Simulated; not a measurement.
# EuCo2Al9, LDA: a self-consistent calculation at fixed positions

Program: an electronic-structure code (development build), plane waves with its own PAW datasets. The cell is strained, with displaced atoms. It was generated, and needn't be a real material.

## Input

Lengths are in Å, energies in eV and positions fractional. Keys for the starting density, mixing and convergence are left out.

```yaml
crystal:
  lattice:
    - [7.958505, -0.056022, -0.066285]
    - [-4.027769, 6.956577, -0.067253]
    - [-0.032852, -0.057455, 3.954028]
  atoms:
    - { symbol: Eu, position: [0.021676, 0.013219, 0.028878] }
    - { symbol: Co, position: [0.341734, 0.659979, 0.008974] }
    - { symbol: Co, position: [0.674208, 0.34391, 0.028381] }
    - { symbol: Al, position: [0.460891, 0.974053, 0.984528] }
    - { symbol: Al, position: [0.483075, 0.478115, 0.018266] }
    - { symbol: Al, position: [0.990813, 0.4928, 0.981989] }
    - { symbol: Al, position: [0.17951, 0.433882, 0.489475] }
    - { symbol: Al, position: [0.805047, 0.226266, 0.500882] }
    - { symbol: Al, position: [0.570341, 0.788959, 0.539586] }
    - { symbol: Al, position: [0.815594, 0.588284, 0.466871] }
    - { symbol: Al, position: [0.239121, 0.805473, 0.474062] }
    - { symbol: Al, position: [0.43204, 0.220686, 0.444356] }
kpoints:
  mp_grid: { grid: [3, 3, 5], shift: [0.5, 0.0, 0.0] }
magnetization:
  spin_polarized: false
scf:
  occupations: { method: fermi_dirac, width: 0.1452 }
  lower_state_search: "off"
hamiltonian:
  pseudopotentials: { kind: paw }
  xc: lda
basis:
  ecutwfc: 420
```

## Result

- Free energy: -23304.4612 eV per cell, -1942.0384 eV per atom (its zero depends on the PAW datasets)
- Energy extrapolated to zero smearing: -23303.6737 eV per cell
- Valence electrons: 78
- k-points at the start of the run: 23
- Spin: not polarised

Electrons near each atom are the smooth valence density's integral over a sphere (radii in Å: Eu 1.40, Co 1.39, Al 1.40). The spheres may overlap, only waves up to 11 Å⁻¹ are summed, and the values aren't ionic charges.

| Atom | Electrons |
|---|---|
| Eu 1 | 14.69 |
| Co 2 | 17.25 |
| Co 3 | 17.19 |
| Al 4 | 2.41 |
| Al 5 | 2.35 |
| Al 6 | 2.51 |
| Al 7 | 2.24 |
| Al 8 | 2.14 |
| Al 9 | 2.09 |
| Al 10 | 2.10 |
| Al 11 | 2.27 |
| Al 12 | 2.16 |

Long-wave Fourier components of the smooth valence density, as its integral over the cell times exp(-iG·r), in electrons:

| h k l | d, Å | Re | Im |
|---|---|---|---|
| 1 -1 0 | 6.943 | -4.61 | -0.32 |
| 0 1 0 | 6.926 | -6.87 | -0.93 |
| 1 0 0 | 6.857 | -4.82 | -1.94 |
| 1 -2 0 | 4.019 | 38.9 | -0.28 |
| 2 -1 0 | 3.978 | 38.2 | -4.07 |
| 1 1 0 | 3.969 | 37.9 | -5.18 |
| 0 0 1 | 3.952 | 36.4 | -6.07 |
| 0 1 -1 | 3.477 | -2.46 | -0.66 |
| 2 -2 0 | 3.471 | -5.01 | -0.30 |
| 1 0 -1 | 3.468 | -4.49 | -0.85 |
| 0 2 0 | 3.463 | 0.14 | -0.58 |
| 1 -1 -1 | 3.435 | 0.89 | 0.51 |
| 1 -1 1 | 3.435 | -3.58 | -0.84 |
| 2 0 0 | 3.429 | -2.10 | -0.43 |

This state isn't known to be the ground state.
